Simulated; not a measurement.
# TbGe2Co2, a composed functional: a self-consistent calculation at fixed positions

Program: an electronic-structure code (development build), plane waves with its own PAW datasets. The cell is a crystal's, with a point defect. It was generated, and needn't be a real material.

## Input

Lengths are in Å, energies in eV and positions fractional. Keys for the starting density, mixing and convergence are left out.

```yaml
crystal:
  lattice:
    - [-0.026914, 3.948017, 0.056083]
    - [3.847067, -0.026914, -0.090404]
    - [2.02487, 1.889338, -4.867996]
  atoms:
    - { symbol: Tb, position: [0.996273, 0.008882, 0.000853] }
    - { symbol: Ge, position: [0.377272, 0.353047, 0.262909] }
    - { symbol: Co, position: [0.611661, 0.617603, 0.747988] }
    - { symbol: Co, position: [0.759901, 0.245904, 0.490374] }
    - { symbol: Ge, position: [0.242392, 0.747877, 0.505856] }
kpoints:
  mp_grid: { grid: [5, 5, 4], shift: [0.5, 0.0, 0.5] }
magnetization:
  spin_polarized: false
scf:
  occupations: { method: fermi_dirac }
  lower_state_search: "off"
hamiltonian:
  pseudopotentials: { kind: paw }
  xc: { exchange: pbe, correlation: pbe }
basis:
  ecutwfc: 420
```

## Result

- Free energy: -28781.1972 eV per cell, -5756.2394 eV per atom (its zero depends on the PAW datasets)
- Energy extrapolated to zero smearing: -28780.7509 eV per cell
- Valence electrons: 81
- k-points at the start of the run: 50
- Spin: not polarised

Electrons near each atom are the smooth valence density's integral over a sphere (radii in Å: Tb 1.40, Ge 1.40, Co 1.39). The spheres may overlap, only waves up to 11 Å⁻¹ are summed, and the values aren't ionic charges.

| Atom | Electrons |
|---|---|
| Tb 1 | 17.01 |
| Ge 2 | 13.75 |
| Co 3 | 17.10 |
| Co 4 | 17.14 |
| Ge 5 | 13.66 |

Long-wave Fourier components of the smooth valence density, as its integral over the cell times exp(-iG·r), in electrons:

| h k l | d, Å | Re | Im |
|---|---|---|---|
| 0 0 1 | 4.845 | -12.7 | 2.64 |
| 1 0 0 | 3.692 | -3.55 | 4.86 |
| 0 1 1 | 3.632 | -5.35 | -0.96 |
| 1 0 1 | 3.619 | -2.42 | -5.28 |
| 0 1 0 | 3.517 | -3.25 | -3.07 |
| 1 -1 0 | 2.771 | 10.8 | 0.65 |
| 1 1 1 | 2.736 | 10.6 | 1.19 |
| 1 0 -1 | 2.535 | 22.0 | 0.54 |
| 0 1 2 | 2.532 | 27.3 | -4.73 |
| 1 0 2 | 2.466 | 24.7 | 0.66 |
| 1 -1 -1 | 2.463 | 30.3 | -2.90 |
| 0 0 2 | 2.423 | 9.57 | 1.73 |
| 0 1 -1 | 2.418 | 25.1 | 5.75 |
| 1 1 2 | 2.397 | 26.8 | 2.91 |

This state isn't known to be the ground state.
